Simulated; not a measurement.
# N2Al2, r2SCAN: a self-consistent calculation at fixed positions

Program: an electronic-structure code (development build), plane waves with its own PAW datasets. The cell is strained, with displaced atoms. It was generated, and needn't be a real material.

## Input

Lengths are in Å, energies in eV and positions fractional. Keys for the starting density, mixing and convergence are left out.

```yaml
crystal:
  lattice:
    - [-1.966604, 3.902881, 1.960189]
    - [1.958863, -0.004309, 1.961065]
    - [1.963511, 1.954373, -0.008957]
  atoms:
    - { symbol: "N", position: [0.253276, 0.736479, 0.512825] }
    - { symbol: "N", position: [0.756864, 0.251462, 0.490078] }
    - { symbol: Al, position: [0.003786, 0.001852, 0.020369] }
    - { symbol: Al, position: [0.503277, 0.464677, 0.030368] }
kpoints:
  mp_grid: { grid: [4, 7, 8], shift: [0.5, 0.5, 0.5] }
magnetization:
  spin_polarized: false
scf:
  occupations: { method: fermi_dirac, width: 0.0902 }
  lower_state_search: "off"
hamiltonian:
  pseudopotentials: { kind: paw }
  xc: r2scan
basis:
  ecutwfc: 500
```

## Result

- Free energy: -1855.9907 eV per cell, -463.9977 eV per atom (its zero depends on the PAW datasets)
- Energy extrapolated to zero smearing: -1855.9907 eV per cell
- Valence electrons: 16
- k-points at the start of the run: 112
- Spin: not polarised

Electrons near each atom are the smooth valence density's integral over a sphere (radii in Å: N 1.02, Al 1.40). The spheres may overlap, only waves up to 11 Å⁻¹ are summed, and the values aren't ionic charges.

| Atom | Electrons |
|---|---|
| N 1 | 5.40 |
| N 2 | 5.40 |
| Al 3 | 3.99 |
| Al 4 | 3.92 |

Long-wave Fourier components of the smooth valence density, as its integral over the cell times exp(-iG·r), in electrons:

| h k l | d, Å | Re | Im |
|---|---|---|---|
| 1 0 0 | 4.527 | 0.10 | -0.01 |
| 0 1 0 | 2.369 | -0.27 | -0.05 |
| 0 1 1 | 2.363 | -0.14 | -0.03 |
| 1 0 1 | 2.363 | 0.36 | -0.01 |
| 0 0 1 | 2.271 | -5.32 | 0.00 |
| 1 -1 0 | 2.264 | -5.30 | 0.35 |
| 2 0 0 | 2.264 | -5.30 | 0.34 |
| 1 1 1 | 2.257 | -5.30 | -0.01 |
| 1 1 0 | 1.965 | 4.04 | 0.01 |
| 1 -1 -1 | 1.963 | 4.02 | -0.26 |
| 2 0 1 | 1.954 | 3.97 | -0.26 |
| 1 0 -1 | 1.807 | -0.31 | 0.01 |
| 2 -1 0 | 1.797 | 0.09 | -0.02 |
| 2 1 0 | 1.512 | 0.15 | 0.05 |

This state isn't known to be the ground state.
